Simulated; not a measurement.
# CoSe4SnCu2, revPBE0: a self-consistent calculation at fixed positions

Program: an electronic-structure code (development build), plane waves with its own PAW datasets. The cell matches entry 1533615 of the Crystallography Open Database, at 1.033 times its volume per atom.

## Input

Lengths are in Å, energies in eV and positions fractional. Keys for the starting density, mixing and convergence are left out.

```yaml
crystal:
  lattice:
    - [0.0, 5.730009, 0.0]
    - [5.730009, 0.0, 0.0]
    - [2.865004, 2.865004, -5.719595]
  atoms:
    - { symbol: Co, position: [0.0, 0.0, 0.0] }
    - { symbol: Se, position: [0.3702, 0.3702, 0.7384] }
    - { symbol: Se, position: [0.6298, 0.1086, 0.2616] }
    - { symbol: Se, position: [0.8914, 0.8914, 0.7384] }
    - { symbol: Se, position: [0.1086, 0.6298, 0.2616] }
    - { symbol: Sn, position: [0.5, 0.5, 0.0] }
    - { symbol: Cu, position: [0.75, 0.25, 0.5] }
    - { symbol: Cu, position: [0.25, 0.75, 0.5] }
kpoints:
  mp_grid: { grid: [2, 2, 2], shift: [0, 0, 0] }
magnetization:
  spin_polarized: false
scf:
  occupations: { method: fermi_dirac }
hamiltonian:
  pseudopotentials: { kind: paw }
  xc: revpbe0
basis:
  ecutwfc: 420
```

## Result

The hybrid ran on the mesh above. Its free energy and density were then corrected to a 4×4×3 mesh, by adding the change that a revPBE run showed between the two meshes.

- Free energy: -46309.0613 eV per cell, -5788.6327 eV per atom (its zero depends on the PAW datasets)
- Valence electrons: 133
- k-points at the start of the run: 4
- Spin: not polarised

Electrons near each atom are the smooth valence density's integral over a sphere (radii in Å: Co 1.39, Se 1.40, Sn 1.40, Cu 1.40). The spheres may overlap, only waves up to 11 Å⁻¹ are summed, and the values aren't ionic charges.

| Atom | Electrons |
|---|---|
| Co 1 | 16.41 |
| Se 2 | 15.09 |
| Se 3 | 15.09 |
| Se 4 | 15.09 |
| Se 5 | 15.09 |
| Sn 6 | 12.23 |
| Cu 7 | 18.56 |
| Cu 8 | 18.56 |

Long-wave Fourier components of the smooth valence density, as its integral over the cell times exp(-iG·r), in electrons:

| h k l | d, Å | Re | Im |
|---|---|---|---|
| 0 0 1 | 5.720 | -12.1 | 0.00 |
| 0 1 0 | 5.123 | 6.49 | 0.00 |
| 0 1 1 | 5.123 | 6.49 | 0.00 |
| 1 0 0 | 5.123 | 6.49 | 0.00 |
| 1 0 1 | 5.123 | 6.49 | 0.00 |
| 1 1 1 | 4.052 | -8.28 | 0.00 |
| 1 -1 0 | 4.052 | -8.28 | 0.00 |
| 1 1 2 | 3.306 | 52.3 | -45.8 |
| 1 1 0 | 3.306 | 52.3 | 45.8 |
| 1 -1 1 | 3.306 | 52.3 | 45.8 |
| 1 -1 -1 | 3.306 | 52.3 | -45.8 |
| 0 1 2 | 3.174 | 2.18 | 0.00 |
| 0 1 -1 | 3.174 | 2.18 | 0.00 |
| 1 0 2 | 3.174 | 2.18 | 0.00 |

This state isn't known to be the ground state.
